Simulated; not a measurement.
# Be4Ge2N4, PBE: a self-consistent calculation at fixed positions

Program: an electronic-structure code (development build), plane waves with its own PAW datasets. The cell is a known structure type with other elements put in, at an estimated volume. It was generated, and needn't be a real material.

## Input

Lengths are in Å, energies in eV and positions fractional. Keys for the starting density, mixing and convergence are left out.

```yaml
crystal:
  lattice:
    - [-2.586442, 2.586442, 3.47443]
    - [2.586442, -2.586442, 3.47443]
    - [2.586442, 2.586442, -3.47443]
  atoms:
    - { symbol: Be, position: [0.872, 0.372, 0.244], spin: 0.1 }
    - { symbol: Be, position: [0.372, 0.128, 0.5], spin: 0.1 }
    - { symbol: Be, position: [0.128, 0.628, 0.756], spin: 0.1 }
    - { symbol: Be, position: [0.628, 0.872, 0.5], spin: 0.1 }
    - { symbol: Ge, position: [0.25, 0.25, 0.0], spin: 0.1 }
    - { symbol: Ge, position: [0.75, 0.75, 0.0], spin: 0.1 }
    - { symbol: "N", position: [0.333, 0.833, 0.166], spin: 0.1 }
    - { symbol: "N", position: [0.833, 0.667, 0.5], spin: 0.1 }
    - { symbol: "N", position: [0.667, 0.167, 0.834], spin: 0.1 }
    - { symbol: "N", position: [0.167, 0.333, 0.5], spin: 0.1 }
kpoints:
  mp_grid: { grid: [4, 4, 5], shift: [0.5, 0.5, 0.5] }
magnetization:
  spin_polarized: true
scf:
  occupations: { method: fermi_dirac, width: 0.0353 }
hamiltonian:
  pseudopotentials: { kind: paw }
  xc: pbe
basis:
  ecutwfc: 420
total_charge: -1.0
```

## Result

- Free energy: -10486.7908 eV per cell, -1048.6791 eV per atom (its zero depends on the PAW datasets)
- Energy extrapolated to zero smearing: -10486.7865 eV per cell
- Valence electrons: 57
- k-points at the start of the run: 26
- Spin: collinear, with every site's spin moment under 0.01 μB

Electrons near each atom are the smooth valence density's integral over a sphere (radii in Å: Be 1.31, Ge 1.40, N 1.02). The spheres may overlap, only waves up to 11 Å⁻¹ are summed, and the values aren't ionic charges.

| Atom | Electrons |
|---|---|
| Be 1 | 5.14 |
| Be 2 | 5.14 |
| Be 3 | 5.14 |
| Be 4 | 5.14 |
| Ge 5 | 12.72 |
| Ge 6 | 12.72 |
| N 7 | 5.25 |
| N 8 | 5.25 |
| N 9 | 5.25 |
| N 10 | 5.25 |

Long-wave Fourier components of the smooth valence density, as its integral over the cell times exp(-iG·r), in electrons:

| h k l | d, Å | Re | Im |
|---|---|---|---|
| 0 0 1 | 3.658 | 15.5 | 0.00 |
| 1 -1 0 | 3.658 | 15.5 | 0.00 |
| 1 1 -1 | 3.474 | -1.79 | 0.00 |
| 1 -1 1 | 2.586 | 11.2 | 0.00 |
| 1 -1 -1 | 2.586 | 11.2 | 0.00 |
| 0 2 -1 | 2.519 | -21.1 | 0.00 |
| 1 1 0 | 2.519 | -21.1 | 0.00 |
| 1 1 -2 | 2.519 | -21.1 | 0.00 |
| 2 0 -1 | 2.519 | -21.1 | 0.00 |
| 0 1 1 | 2.195 | 6.88 | 0.00 |
| 0 1 -2 | 2.195 | -6.90 | 0.00 |
| 1 0 1 | 2.195 | -6.88 | 0.00 |
| 1 0 -2 | 2.195 | 6.90 | 0.00 |
| 1 -2 0 | 2.195 | -6.89 | 0.00 |

This state isn't known to be the ground state.
